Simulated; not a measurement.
# Ge6Ni6Zr2, r2SCAN: a self-consistent calculation at fixed positions

Program: an electronic-structure code (development build), plane waves with its own PAW datasets. The cell is disordered. It was generated, and needn't be a real material.

## Input

Lengths are in Å, energies in eV and positions fractional. Keys for the starting density, mixing and convergence are left out.

```yaml
crystal:
  lattice:
    - [6.53017, 0.424885, 0.271352]
    - [0.69653, 5.694288, -0.23099]
    - [0.179316, 0.744678, 5.581691]
  atoms:
    - { symbol: Ge, position: [0.214431, 0.67704, 0.885506] }
    - { symbol: Ni, position: [0.442774, 0.950013, 0.87182] }
    - { symbol: Ni, position: [0.836788, 0.289467, 0.559973] }
    - { symbol: Ni, position: [0.513054, 0.336417, 0.918446] }
    - { symbol: Ni, position: [0.114546, 0.509405, 0.55571] }
    - { symbol: Ge, position: [0.496673, 0.64012, 0.598485] }
    - { symbol: Ge, position: [0.789346, 0.005211, 0.896553] }
    - { symbol: Ge, position: [0.371744, 0.555061, 0.243382] }
    - { symbol: Ge, position: [0.40044, 0.944442, 0.293369] }
    - { symbol: Ni, position: [0.44119, 0.239072, 0.537894] }
    - { symbol: Ni, position: [0.093871, 0.033689, 0.082896] }
    - { symbol: Zr, position: [0.851463, 0.527687, 0.966868] }
    - { symbol: Zr, position: [0.806115, 0.844881, 0.376433] }
    - { symbol: Ge, position: [0.151777, 0.015527, 0.615254] }
kpoints:
  mp_grid: { grid: [3, 3, 3], shift: [0.0, 0.5, 0.0] }
magnetization:
  spin_polarized: false
scf:
  occupations: { method: fermi_dirac }
  lower_state_search: "off"
hamiltonian:
  pseudopotentials: { kind: paw }
  xc: r2scan
basis:
  ecutwfc: 500
```

## Result

- Free energy: -69275.8341 eV per cell, -4948.2739 eV per atom (its zero depends on the PAW datasets)
- Energy extrapolated to zero smearing: -69275.6893 eV per cell
- Valence electrons: 216
- k-points at the start of the run: 14
- Spin: not polarised

Electrons near each atom are the smooth valence density's integral over a sphere (radii in Å: Ge 1.40, Ni 1.38, Zr 1.40). The spheres may overlap, only waves up to 11 Å⁻¹ are summed, and the values aren't ionic charges.

| Atom | Electrons |
|---|---|
| Ge 1 | 13.69 |
| Ni 2 | 18.16 |
| Ni 3 | 17.71 |
| Ni 4 | 17.99 |
| Ni 5 | 17.87 |
| Ge 6 | 13.59 |
| Ge 7 | 13.36 |
| Ge 8 | 13.51 |
| Ge 9 | 13.62 |
| Ni 10 | 18.05 |
| Ni 11 | 17.83 |
| Zr 12 | 10.00 |
| Zr 13 | 10.09 |
| Ge 14 | 13.37 |

Long-wave Fourier components of the smooth valence density, as its integral over the cell times exp(-iG·r), in electrons:

| h k l | d, Å | Re | Im |
|---|---|---|---|
| 1 0 0 | 6.425 | -21.9 | -26.4 |
| 0 1 0 | 5.625 | 11.2 | -7.15 |
| 0 0 1 | 5.596 | -7.26 | 29.4 |
| 1 1 0 | 4.661 | 19.4 | 2.06 |
| 1 0 1 | 4.363 | -8.20 | -1.45 |
| 0 1 1 | 4.140 | 33.2 | 8.94 |
| 1 0 -1 | 4.090 | 1.25 | 6.42 |
| 1 -1 0 | 3.903 | -12.7 | -4.93 |
| 0 1 -1 | 3.814 | 10.8 | 18.3 |
| 1 1 1 | 3.804 | 8.08 | 4.69 |
| 1 1 -1 | 3.395 | 19.3 | 0.25 |
| 1 -1 -1 | 3.227 | 1.42 | 6.75 |
| 2 0 0 | 3.212 | 20.5 | 23.1 |
| 1 -1 1 | 3.176 | 10.5 | -29.6 |

This state isn't known to be the ground state.
